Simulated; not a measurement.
# Ti2S2, a composed functional: a self-consistent calculation at fixed positions

Program: an electronic-structure code (development build), plane waves with its own PAW datasets. The cell is a known structure type with other elements put in, at an estimated volume. It was generated, and needn't be a real material.

## Input

Lengths are in Å, energies in eV and positions fractional. Keys for the starting density, mixing and convergence are left out.

```yaml
crystal:
  lattice:
    - [3.636973, 0.0, 0.0]
    - [-1.818487, 3.149714, 0.0]
    - [0.0, 0.0, 5.705201]
  atoms:
    - { symbol: Ti, position: [0.0, 0.0, 0.0], spin: 1.0 }
    - { symbol: Ti, position: [0.0, 0.0, 0.5], spin: 1.0 }
    - { symbol: S, position: [0.33333, 0.66667, 0.275], spin: 0.0 }
    - { symbol: S, position: [0.66666, 0.33333, 0.775], spin: 0.0 }
kpoints:
  mp_grid: { grid: [6, 6, 3], shift: [0, 0, 0] }
magnetization:
  spin_polarized: true
scf:
  occupations: { method: fermi_dirac }
hamiltonian:
  pseudopotentials: { kind: paw }
  xc:
    exchange: pbe
    correlation: pbe
    exx: { coeff: 0.447, omega: 0.232 }
basis:
  ecutwfc: 420
```

## Result

- Free energy: -6810.3877 eV per cell, -1702.5969 eV per atom (its zero depends on the PAW datasets)
- Energy extrapolated to zero smearing: -6810.3877 eV per cell
- Valence electrons: 36
- k-points at the start of the run: 14
- Spin: collinear
- Total spin moment of the cell: about 0.0 μB

Electrons near each atom are the smooth valence density's integral over a sphere (radii in Å: Ti 1.40, S 1.32). The spheres may overlap, only waves up to 11 Å⁻¹ are summed, and the values aren't ionic charges. The spin moments are the program's own, from other spheres that don't overlap.

| Atom | Electrons | Spin moment, μB |
|---|---|---|
| Ti 1 | 11.01 | -1.35 |
| Ti 2 | 11.01 | 1.35 |
| S 3 | 5.65 | 0.01 |
| S 4 | 5.65 | -0.01 |

Long-wave Fourier components of the smooth valence density, as its integral over the cell times exp(-iG·r), in electrons:

| h k l | d, Å | Re | Im |
|---|---|---|---|
| 1 0 0 | 3.150 | 12.3 | 0.00 |
| 1 -1 0 | 3.150 | 12.3 | 0.00 |
| 0 1 0 | 3.150 | 12.4 | 0.00 |
| 0 0 2 | 2.853 | 9.32 | 1.60 |
| 1 0 1 | 2.757 | -3.96 | 0.63 |
| 1 0 -1 | 2.757 | 3.96 | 0.63 |
| 1 -1 1 | 2.757 | 3.96 | -0.63 |
| 1 -1 -1 | 2.757 | -3.96 | -0.63 |
| 0 1 1 | 2.757 | 3.81 | -0.62 |
| 0 1 -1 | 2.757 | -3.81 | -0.62 |
| 1 0 2 | 2.114 | 11.3 | -0.31 |
| 1 0 -2 | 2.114 | 11.3 | 0.31 |
| 1 -1 2 | 2.114 | 11.3 | -0.31 |
| 1 -1 -2 | 2.114 | 11.3 | 0.31 |

This state isn't known to be the ground state.
